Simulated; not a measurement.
# O6Cu4Sr2, r2SCAN: a self-consistent calculation at fixed positions

Program: an electronic-structure code (development build), plane waves with its own PAW datasets. The cell matches entry 4124613 of the Crystallography Open Database, at 1.010 times its volume per atom.

## Input

Lengths are in Å, energies in eV and positions fractional. Keys for the starting density, mixing and convergence are left out.

```yaml
crystal:
  lattice:
    - [3.94504343, 0.0, 0.0]
    - [1.97252171, -5.80166137, -3.50480978]
    - [1.97252171, 5.80166137, -3.50480978]
  atoms:
    - { symbol: O, position: [0.0, 0.5, 0.5], spin: 0.0 }
    - { symbol: O, position: [0.5, 0.0, 0.0], spin: 0.0 }
    - { symbol: Cu, position: [0.0, 0.6658, 0.3342], spin: 1.0 }
    - { symbol: Cu, position: [0.5, 0.1658, 0.8342], spin: -1.0 }
    - { symbol: Cu, position: [0.0, 0.3342, 0.6658], spin: 1.0 }
    - { symbol: Cu, position: [0.5, 0.8342, 0.1658], spin: -1.0 }
    - { symbol: O, position: [0.0, 0.8301, 0.1699], spin: 0.0 }
    - { symbol: O, position: [0.5, 0.3301, 0.6699], spin: 0.0 }
    - { symbol: O, position: [0.0, 0.1699, 0.8301], spin: 0.0 }
    - { symbol: O, position: [0.5, 0.6699, 0.3301], spin: 0.0 }
    - { symbol: Sr, position: [0.25, 0.75, 0.75], spin: 0.0 }
    - { symbol: Sr, position: [0.75, 0.25, 0.25], spin: 0.0 }
kpoints:
  mp_grid: { grid: [5, 3, 3], shift: [0.5, 0.5, 0.5] }
magnetization:
  spin_polarized: true
scf:
  occupations: { method: fermi_dirac }
hamiltonian:
  pseudopotentials: { kind: paw }
  xc: r2scan
basis:
  ecutwfc: 500
```

## Result

- Free energy: -37049.2515 eV per cell, -3087.4376 eV per atom (its zero depends on the PAW datasets)
- Energy extrapolated to zero smearing: -37049.2024 eV per cell
- Valence electrons: 132
- k-points at the start of the run: 16
- Spin: collinear
- Total spin moment of the cell: about -0.8 μB

Electrons near each atom are the smooth valence density's integral over a sphere (radii in Å: O 0.95, Cu 1.40, Sr 1.40). The spheres may overlap, only waves up to 11 Å⁻¹ are summed, and the values aren't ionic charges. The spin moments are the program's own, from other spheres that don't overlap.

| Atom | Electrons | Spin moment, μB |
|---|---|---|
| O 1 | 5.71 | 0.00 |
| O 2 | 5.71 | 0.00 |
| Cu 3 | 19.14 | -0.13 |
| Cu 4 | 19.14 | -0.13 |
| Cu 5 | 19.14 | -0.13 |
| Cu 6 | 19.14 | -0.13 |
| O 7 | 5.68 | -0.05 |
| O 8 | 5.68 | -0.05 |
| O 9 | 5.68 | -0.05 |
| O 10 | 5.68 | -0.05 |
| Sr 11 | 8.13 | 0.00 |
| Sr 12 | 8.13 | 0.00 |

Long-wave Fourier components of the smooth valence density, as its integral over the cell times exp(-iG·r), in electrons:

| h k l | d, Å | Re | Im |
|---|---|---|---|
| 0 1 -1 | 5.802 | -19.4 | 0.00 |
| 1 0 1 | 3.735 | -20.4 | 0.00 |
| 1 1 0 | 3.735 | -20.4 | 0.00 |
| 0 1 1 | 3.505 | 80.0 | 0.00 |
| 0 0 2 | 3.000 | -38.1 | 0.00 |
| 0 2 0 | 3.000 | -38.1 | 0.00 |
| 0 2 -2 | 2.901 | -19.2 | 0.00 |
| 1 2 -1 | 2.762 | 38.4 | 0.00 |
| 1 -1 2 | 2.762 | 38.4 | 0.00 |
| 1 -1 0 | 2.556 | -34.9 | 0.00 |
| 1 0 -1 | 2.556 | -34.9 | 0.00 |
| 1 1 2 | 2.556 | -34.9 | 0.00 |
| 1 2 1 | 2.556 | -34.9 | 0.00 |
| 0 1 -3 | 2.235 | -30.7 | 0.00 |

This state isn't known to be the ground state.
